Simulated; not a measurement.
# S6Ni6Pd2, a composed functional: a self-consistent calculation at fixed positions

Program: an electronic-structure code (development build), plane waves with its own PAW datasets. The cell is a slab in vacuum. It was generated, and needn't be a real material.

## Input

Lengths are in Å, energies in eV and positions fractional. Keys for the starting density, mixing and convergence are left out.

```yaml
crystal:
  lattice:
    - [4.059444, 0.0, 0.0]
    - [1.981403, 12.400383, 0.0]
    - [0.0, 0.0, 20.57159203]
  atoms:
    - { symbol: S, position: [0.989562, 0.005986, 0.47017003] }
    - { symbol: Ni, position: [0.035983, 0.939279, 0.58680884] }
    - { symbol: Ni, position: [0.505221, 0.893912, 0.48455318] }
    - { symbol: Ni, position: [0.95312, 0.133016, 0.55962925] }
    - { symbol: Ni, position: [0.415223, 0.145213, 0.46826819] }
    - { symbol: S, position: [0.295724, 0.494361, 0.42533733] }
    - { symbol: S, position: [0.735275, 0.533076, 0.52083929] }
    - { symbol: S, position: [0.082648, 0.808255, 0.49694484] }
    - { symbol: S, position: [0.908429, 0.204129, 0.44392344] }
    - { symbol: Ni, position: [0.188502, 0.630882, 0.50567279] }
    - { symbol: Ni, position: [0.786938, 0.405482, 0.42719574] }
    - { symbol: Pd, position: [0.29534, 0.350422, 0.54025151] }
    - { symbol: Pd, position: [0.654765, 0.70136, 0.41319116] }
    - { symbol: S, position: [0.505112, 0.061321, 0.56788001] }
kpoints:
  mp_grid: { grid: [5, 2, 1], shift: [0.5, 0.0, 0.0] }
magnetization:
  spin_polarized: false
scf:
  occupations: { method: fermi_dirac }
  lower_state_search: "off"
hamiltonian:
  pseudopotentials: { kind: paw }
  xc: { exchange: slater, correlation: pbe }
efield:
  axis: 3
  dipole_correction: true
basis:
  ecutwfc: 420
```

## Result

- Free energy: -53149.0198 eV per cell, -3796.3586 eV per atom (its zero depends on the PAW datasets)
- Energy extrapolated to zero smearing: -53148.7629 eV per cell
- Valence electrons: 180
- k-points at the start of the run: 6
- Spin: not polarised

Electrons near each atom are the smooth valence density's integral over a sphere (radii in Å: S 1.32, Ni 1.38, Pd 1.40). The spheres may overlap, only waves up to 11 Å⁻¹ are summed, and the values aren't ionic charges.

| Atom | Electrons |
|---|---|
| S 1 | 5.25 |
| Ni 2 | 17.29 |
| Ni 3 | 17.63 |
| Ni 4 | 17.74 |
| Ni 5 | 17.80 |
| S 6 | 5.21 |
| S 7 | 5.07 |
| S 8 | 5.37 |
| S 9 | 5.32 |
| Ni 10 | 17.62 |
| Ni 11 | 17.47 |
| Pd 12 | 16.83 |
| Pd 13 | 16.88 |
| S 14 | 5.38 |

Long-wave Fourier components of the smooth valence density, as its integral over the cell times exp(-iG·r), in electrons:

| h k l | d, Å | Re | Im |
|---|---|---|---|
| 0 0 1 | 20.572 | -167 | -4.22 |
| 0 1 0 | 12.400 | 14.0 | -5.53 |
| 0 1 1 | 10.620 | -7.22 | 23.4 |
| 0 1 -1 | 10.620 | -18.8 | -12.0 |
| 0 0 2 | 10.286 | 133 | 7.04 |
| 0 1 2 | 7.917 | 0.46 | -34.6 |
| 0 1 -2 | 7.917 | 20.4 | 23.3 |
| 0 0 3 | 6.857 | -86.3 | -7.74 |
| 0 2 0 | 6.200 | 7.04 | -4.94 |
| 0 1 3 | 6.001 | 4.68 | 34.2 |
| 0 1 -3 | 6.001 | -18.3 | -25.6 |
| 0 2 1 | 5.936 | -7.79 | 14.6 |
| 0 2 -1 | 5.936 | -4.32 | -3.81 |
| 0 2 2 | 5.310 | 5.78 | -21.6 |

This state isn't known to be the ground state.
